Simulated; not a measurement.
# RuLuBa2O6, r2SCAN: a self-consistent calculation at fixed positions

Program: an electronic-structure code (development build), plane waves with its own PAW datasets. The cell is a known structure type with other elements put in, at an estimated volume. It was generated, and needn't be a real material.

## Input

Lengths are in Å, energies in eV and positions fractional. Keys for the starting density, mixing and convergence are left out.

```yaml
crystal:
  lattice:
    - [0.0, 4.1618843, 4.1618843]
    - [4.1618843, 0.0, 4.1618843]
    - [4.1618843, 4.1618843, 0.0]
  atoms:
    - { symbol: Ru, position: [0.0, 0.0, 0.0], spin: 3.0 }
    - { symbol: Lu, position: [0.5, 0.5, 0.5] }
    - { symbol: Ba, position: [0.25, 0.25, 0.25] }
    - { symbol: Ba, position: [0.75, 0.75, 0.75] }
    - { symbol: O, position: [0.764303359, 0.235696641, 0.235696641] }
    - { symbol: O, position: [0.235696641, 0.764303359, 0.764303359] }
    - { symbol: O, position: [0.235696641, 0.764303359, 0.235696641] }
    - { symbol: O, position: [0.764303359, 0.235696641, 0.764303359] }
    - { symbol: O, position: [0.235696641, 0.235696641, 0.764303359] }
    - { symbol: O, position: [0.764303359, 0.764303359, 0.235696641] }
kpoints:
  mp_grid: { grid: [4, 4, 4], shift: [0.0, 0.0, 0.0] }
magnetization:
  spin_polarized: true
scf:
  occupations: { method: fermi_dirac }
hamiltonian:
  pseudopotentials: { kind: paw }
  xc: r2scan
basis:
  ecutwfc: 500
```

## Result

- Free energy: -35986.7860 eV per cell, -3598.6786 eV per atom (its zero depends on the PAW datasets)
- Energy extrapolated to zero smearing: -35986.7840 eV per cell
- Valence electrons: 97
- k-points at the start of the run: 8
- Spin: collinear
- Total spin moment of the cell: about 3.0 μB

Electrons near each atom are the smooth valence density's integral over a sphere (radii in Å: Ru 1.40, Lu 1.40, Ba 1.40, O 0.95). The spheres may overlap, only waves up to 11 Å⁻¹ are summed, and the values aren't ionic charges. The spin moments are the program's own, from other spheres that don't overlap.

| Atom | Electrons | Spin moment, μB |
|---|---|---|
| Ru 1 | 15.74 | 1.59 |
| Lu 2 | 23.19 | 0.01 |
| Ba 3 | 7.35 | 0.01 |
| Ba 4 | 7.35 | 0.01 |
| O 5 | 5.73 | 0.12 |
| O 6 | 5.73 | 0.12 |
| O 7 | 5.73 | 0.12 |
| O 8 | 5.73 | 0.12 |
| O 9 | 5.73 | 0.12 |
| O 10 | 5.73 | 0.12 |

Long-wave Fourier components of the smooth valence density, as its integral over the cell times exp(-iG·r), in electrons:

| h k l | d, Å | Re | Im |
|---|---|---|---|
| 0 0 1 | 4.806 | -5.46 | 0.00 |
| 0 1 0 | 4.806 | -5.46 | 0.00 |
| 1 0 0 | 4.806 | -5.46 | 0.00 |
| 1 1 1 | 4.806 | -5.46 | 0.00 |
| 0 1 1 | 4.162 | 31.6 | 0.00 |
| 1 0 1 | 4.162 | 31.6 | 0.00 |
| 1 1 0 | 4.162 | 31.6 | 0.00 |
| 0 1 -1 | 2.943 | 24.1 | 0.00 |
| 1 0 -1 | 2.943 | 24.1 | 0.00 |
| 1 1 2 | 2.943 | 24.1 | 0.00 |
| 1 -1 0 | 2.943 | 24.1 | 0.00 |
| 1 2 1 | 2.943 | 24.1 | 0.00 |
| 2 1 1 | 2.943 | 24.1 | 0.00 |
| 0 1 2 | 2.510 | -8.22 | 0.00 |

This state isn't known to be the ground state.
